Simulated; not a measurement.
# In4Te4Se4B, PBE: a self-consistent calculation at fixed positions

Program: an electronic-structure code (development build), plane waves with its own PAW datasets. The cell is a slab in vacuum. It was generated, and needn't be a real material.

## Input

Lengths are in Å, energies in eV and positions fractional. Keys for the starting density, mixing and convergence are left out.

```yaml
crystal:
  lattice:
    - [7.992857, 0.0, 0.0]
    - [4.046281, 6.964806, 0.0]
    - [0.0, 0.0, 22.01940073]
  atoms:
    - { symbol: In, position: [0.766956, 0.804507, 0.49402026] }
    - { symbol: In, position: [0.67856, 0.592117, 0.38602322] }
    - { symbol: In, position: [0.786201, 0.341394, 0.49917122] }
    - { symbol: In, position: [0.386609, 0.77245, 0.49305435] }
    - { symbol: Te, position: [0.118777, 0.106171, 0.57128895] }
    - { symbol: Te, position: [0.004606, 0.927451, 0.43551786] }
    - { symbol: Te, position: [0.146834, 0.643493, 0.55788274] }
    - { symbol: Te, position: [0.653564, 0.143767, 0.57415069] }
    - { symbol: Se, position: [0.497548, 0.459374, 0.44124134] }
    - { symbol: Se, position: [0.662105, 0.58895, 0.57553228] }
    - { symbol: Se, position: [0.492444, 0.013467, 0.44455561] }
    - { symbol: Se, position: [0.014594, 0.44524, 0.44685598] }
    - { symbol: B, position: [0.327523, 0.271989, 0.61397678] }
kpoints:
  mp_grid: { grid: [3, 3, 1], shift: [0.5, 0.0, 0.0] }
magnetization:
  spin_polarized: true
scf:
  occupations: { method: fermi_dirac, width: 0.1465 }
hamiltonian:
  pseudopotentials: { kind: paw }
  xc: pbe
efield:
  axis: 3
  dipole_correction: true
basis:
  ecutwfc: 420
```

## Result

- Free energy: -72337.6768 eV per cell, -5564.4367 eV per atom (its zero depends on the PAW datasets)
- Energy extrapolated to zero smearing: -72337.4141 eV per cell
- Valence electrons: 183
- k-points at the start of the run: 5
- Spin: collinear, with every site's spin moment under 0.01 μB

Electrons near each atom are the smooth valence density's integral over a sphere (radii in Å: In 1.40, Te 1.40, Se 1.40, B 1.15). The spheres may overlap, only waves up to 11 Å⁻¹ are summed, and the values aren't ionic charges.

| Atom | Electrons |
|---|---|
| In 1 | 11.67 |
| In 2 | 11.47 |
| In 3 | 11.80 |
| In 4 | 11.58 |
| Te 5 | 14.00 |
| Te 6 | 14.08 |
| Te 7 | 13.95 |
| Te 8 | 14.07 |
| Se 9 | 15.24 |
| Se 10 | 15.08 |
| Se 11 | 15.11 |
| Se 12 | 14.95 |
| B 13 | 2.06 |

Long-wave Fourier components of the smooth valence density, as its integral over the cell times exp(-iG·r), in electrons:

| h k l | d, Å | Re | Im |
|---|---|---|---|
| 0 0 1 | 22.019 | -167 | -3.29 |
| 0 0 2 | 11.010 | 124 | 5.67 |
| 0 0 3 | 7.340 | -68.4 | -7.10 |
| 0 1 0 | 6.965 | -12.7 | 11.6 |
| 1 1 0 | 6.954 | 8.27 | -17.4 |
| 1 0 0 | 6.911 | -8.31 | 23.6 |
| 0 1 1 | 6.641 | 17.3 | -5.76 |
| 0 1 -1 | 6.641 | 3.65 | -16.4 |
| 1 1 1 | 6.631 | -11.8 | 18.1 |
| 1 1 -1 | 6.631 | -3.82 | 11.5 |
| 1 0 1 | 6.594 | 11.3 | -17.6 |
| 1 0 -1 | 6.594 | 2.26 | -23.8 |
| 0 1 2 | 5.886 | -15.0 | 2.27 |
| 0 1 -2 | 5.886 | 4.72 | 17.5 |

This state isn't known to be the ground state.
